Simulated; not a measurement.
# Cu4Ag4S4, PBE: a self-consistent calculation at fixed positions

Program: an electronic-structure code (development build), plane waves with its own PAW datasets. The cell is a slab in vacuum. It was generated, and needn't be a real material.

## Input

Lengths are in Å, energies in eV and positions fractional. Keys for the starting density, mixing and convergence are left out.

```yaml
crystal:
  lattice:
    - [8.834845, 0.0, 0.0]
    - [-1.860102, 7.491579, 0.0]
    - [0.0, 0.0, 11.632559]
  atoms:
    - { symbol: Cu, position: [0.5972, 0.666742, 0.232999] }
    - { symbol: Cu, position: [0.169869, 0.618757, 0.071227] }
    - { symbol: Cu, position: [0.616745, 0.158213, 0.232334] }
    - { symbol: Cu, position: [0.203503, 0.150163, 0.082784] }
    - { symbol: Ag, position: [0.468088, 0.063314, 0.00644] }
    - { symbol: Ag, position: [0.884165, 0.139529, 0.188972] }
    - { symbol: Ag, position: [0.913639, 0.695422, 0.11098] }
    - { symbol: Ag, position: [0.45375, 0.481659, 0.040581] }
    - { symbol: S, position: [0.624177, 0.891498, 0.141635] }
    - { symbol: S, position: [0.131047, 0.337901, 0.177433] }
    - { symbol: S, position: [0.687379, 0.424255, 0.174938] }
    - { symbol: S, position: [0.157599, 0.862953, 0.188873] }
kpoints:
  mp_grid: { grid: [2, 3, 1], shift: [0.5, 0.5, 0.0] }
magnetization:
  spin_polarized: false
scf:
  occupations: { method: fermi_dirac }
  lower_state_search: "off"
hamiltonian:
  pseudopotentials: { kind: paw }
  xc: pbe
basis:
  ecutwfc: 420
```

## Result

- Free energy: -60465.8399 eV per cell, -5038.8200 eV per atom (its zero depends on the PAW datasets)
- Energy extrapolated to zero smearing: -60465.7563 eV per cell
- Valence electrons: 176
- k-points at the start of the run: 3
- Spin: not polarised

Electrons near each atom are the smooth valence density's integral over a sphere (radii in Å: Cu 1.40, Ag 1.40, S 1.32). The spheres may overlap, only waves up to 11 Å⁻¹ are summed, and the values aren't ionic charges.

| Atom | Electrons |
|---|---|
| Cu 1 | 18.70 |
| Cu 2 | 18.29 |
| Cu 3 | 18.63 |
| Cu 4 | 18.57 |
| Ag 5 | 17.83 |
| Ag 6 | 18.05 |
| Ag 7 | 18.00 |
| Ag 8 | 17.82 |
| S 9 | 5.50 |
| S 10 | 5.45 |
| S 11 | 5.38 |
| S 12 | 5.19 |

Long-wave Fourier components of the smooth valence density, as its integral over the cell times exp(-iG·r), in electrons:

| h k l | d, Å | Re | Im |
|---|---|---|---|
| 0 0 1 | 11.633 | 105 | -109 |
| 1 0 0 | 8.575 | -19.5 | 1.90 |
| 0 1 0 | 7.492 | 2.30 | -7.29 |
| 1 0 1 | 6.902 | 13.2 | -18.8 |
| 1 0 -1 | 6.902 | -29.7 | -26.0 |
| 1 -1 0 | 6.466 | 3.36 | -3.67 |
| 0 1 1 | 6.298 | -6.95 | -5.12 |
| 0 1 -1 | 6.298 | 0.88 | 0.55 |
| 0 0 2 | 5.816 | -2.47 | -90.3 |
| 1 -1 1 | 5.652 | 10.2 | -15.7 |
| 1 -1 -1 | 5.652 | -3.81 | -7.18 |
| 1 1 0 | 5.069 | -3.60 | 16.3 |
| 1 0 2 | 4.813 | -10.5 | -66.9 |
| 1 0 -2 | 4.813 | 2.99 | -32.4 |

This state isn't known to be the ground state.
